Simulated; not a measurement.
# Mn2Cd2O6, PBE: a self-consistent calculation at fixed positions

Program: an electronic-structure code (development build), plane waves with its own PAW datasets. The cell is a known structure type with other elements put in, then strained and with its atoms displaced. It was generated, and needn't be a real material.

## Input

Lengths are in Å, energies in eV and positions fractional. Keys for the starting density, mixing and convergence are left out.

```yaml
crystal:
  lattice:
    - [2.769417, 4.739357, 0.030917]
    - [-2.742817, 4.723999, 0.005291]
    - [0.014874, -3.135085, 5.054122]
  atoms:
    - { symbol: Mn, position: [0.39748, 0.338772, 0.094739] }
    - { symbol: Mn, position: [0.642988, 0.672403, 0.918782] }
    - { symbol: Cd, position: [0.153732, 0.146685, 0.439636] }
    - { symbol: Cd, position: [0.821413, 0.863264, 0.529926] }
    - { symbol: O, position: [0.550157, 0.930779, 0.7076] }
    - { symbol: O, position: [0.194404, 0.588687, 0.72192] }
    - { symbol: O, position: [0.966717, 0.212109, 0.715918] }
    - { symbol: O, position: [0.399251, 0.001219, 0.220957] }
    - { symbol: O, position: [0.801873, 0.406169, 0.25262] }
    - { symbol: O, position: [0.042491, 0.787591, 0.268787] }
kpoints:
  mp_grid: { grid: [4, 4, 4], shift: [0.0, 0.0, 0.0] }
magnetization:
  spin_polarized: false
scf:
  occupations: { method: fermi_dirac }
  lower_state_search: "off"
hamiltonian:
  pseudopotentials: { kind: paw }
  xc: pbe
basis:
  ecutwfc: 420
```

## Result

- Free energy: -27696.6507 eV per cell, -2769.6651 eV per atom (its zero depends on the PAW datasets)
- Energy extrapolated to zero smearing: -27696.3938 eV per cell
- Valence electrons: 106
- k-points at the start of the run: 36
- Spin: not polarised

Electrons near each atom are the smooth valence density's integral over a sphere (radii in Å: Mn 1.40, Cd 1.40, O 0.95). The spheres may overlap, only waves up to 11 Å⁻¹ are summed, and the values aren't ionic charges.

| Atom | Electrons |
|---|---|
| Mn 1 | 13.75 |
| Mn 2 | 13.89 |
| Cd 3 | 19.50 |
| Cd 4 | 19.23 |
| O 5 | 5.57 |
| O 6 | 5.47 |
| O 7 | 5.51 |
| O 8 | 5.58 |
| O 9 | 5.55 |
| O 10 | 5.53 |

Long-wave Fourier components of the smooth valence density, as its integral over the cell times exp(-iG·r), in electrons:

| h k l | d, Å | Re | Im |
|---|---|---|---|
| 0 0 1 | 5.066 | -14.0 | -4.26 |
| 1 0 0 | 4.571 | 3.49 | 1.76 |
| 0 1 0 | 4.530 | 12.0 | 1.87 |
| 1 1 -1 | 4.508 | 5.15 | 1.81 |
| 0 1 -1 | 4.036 | -13.3 | 1.60 |
| 1 1 0 | 4.030 | -19.0 | -3.23 |
| 1 0 -1 | 4.021 | -17.4 | 0.86 |
| 1 0 1 | 2.990 | -37.6 | -0.70 |
| 0 1 1 | 2.961 | -37.5 | -0.99 |
| 1 1 -2 | 2.952 | -37.4 | 4.63 |
| 1 -1 0 | 2.756 | 30.4 | 1.39 |
| 2 1 -1 | 2.744 | 31.3 | -5.00 |
| 1 2 -1 | 2.731 | 34.5 | -4.23 |
| 1 1 1 | 2.566 | 4.60 | -2.47 |

This state isn't known to be the ground state.
